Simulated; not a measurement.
# H2TiKF6, a composed functional: a self-consistent calculation at fixed positions

Program: an electronic-structure code (development build), plane waves with its own PAW datasets. The cell is a known structure type with other elements put in, at an estimated volume. It was generated, and needn't be a real material.

## Input

Lengths are in Å, energies in eV and positions fractional. Keys for the starting density, mixing and convergence are left out.

```yaml
crystal:
  lattice:
    - [0.0, 3.823186, 3.823186]
    - [3.823186, 0.0, 3.823186]
    - [3.823186, 3.823186, 0.0]
  atoms:
    - { symbol: H, position: [0.25, 0.25, 0.25] }
    - { symbol: H, position: [0.75, 0.75, 0.75] }
    - { symbol: Ti, position: [0.0, 0.0, 0.0] }
    - { symbol: K, position: [0.5, 0.5, 0.5] }
    - { symbol: F, position: [0.784, 0.216, 0.216] }
    - { symbol: F, position: [0.216, 0.784, 0.216] }
    - { symbol: F, position: [0.216, 0.784, 0.784] }
    - { symbol: F, position: [0.784, 0.216, 0.784] }
    - { symbol: F, position: [0.216, 0.216, 0.784] }
    - { symbol: F, position: [0.784, 0.784, 0.216] }
kpoints:
  mp_grid: { grid: [4, 4, 4], shift: [0.0, 0.0, 0.0] }
magnetization:
  spin_polarized: false
scf:
  occupations: { method: tetrahedron }
  lower_state_search: "off"
hamiltonian:
  pseudopotentials: { kind: paw }
  xc: { exchange: r2scan, correlation: pbe }
basis:
  ecutwfc: 500
```

## Result

- Free energy: -8932.0150 eV per cell, -893.2015 eV per atom (its zero depends on the PAW datasets)
- Valence electrons: 65
- k-points at the start of the run: 8
- Spin: not polarised

Electrons near each atom are the smooth valence density's integral over a sphere (radii in Å: H 0.66, Ti 1.40, K 1.40, F 0.96). The spheres may overlap, only waves up to 11 Å⁻¹ are summed, and the values aren't ionic charges.

| Atom | Electrons |
|---|---|
| H 1 | 0.29 |
| H 2 | 0.29 |
| Ti 3 | 17.05 |
| K 4 | 8.42 |
| F 5 | 6.93 |
| F 6 | 6.93 |
| F 7 | 6.93 |
| F 8 | 6.93 |
| F 9 | 6.93 |
| F 10 | 6.93 |

Long-wave Fourier components of the smooth valence density, as its integral over the cell times exp(-iG·r), in electrons:

| h k l | d, Å | Re | Im |
|---|---|---|---|
| 0 0 1 | 4.415 | 10.3 | 0.00 |
| 0 1 0 | 4.415 | 10.3 | 0.00 |
| 1 0 0 | 4.415 | 10.3 | 0.00 |
| 1 1 1 | 4.415 | 10.3 | 0.00 |
| 0 1 1 | 3.823 | 26.9 | 0.00 |
| 1 0 1 | 3.823 | 26.9 | 0.00 |
| 1 1 0 | 3.823 | 26.9 | 0.00 |
| 0 1 -1 | 2.703 | 3.34 | 0.00 |
| 1 0 -1 | 2.703 | 3.34 | 0.00 |
| 1 1 2 | 2.703 | 3.34 | 0.00 |
| 1 2 1 | 2.703 | 3.34 | 0.00 |
| 1 -1 0 | 2.703 | 3.34 | 0.00 |
| 2 1 1 | 2.703 | 3.34 | 0.00 |
| 0 1 2 | 2.305 | 0.29 | 0.00 |

This state isn't known to be the ground state.
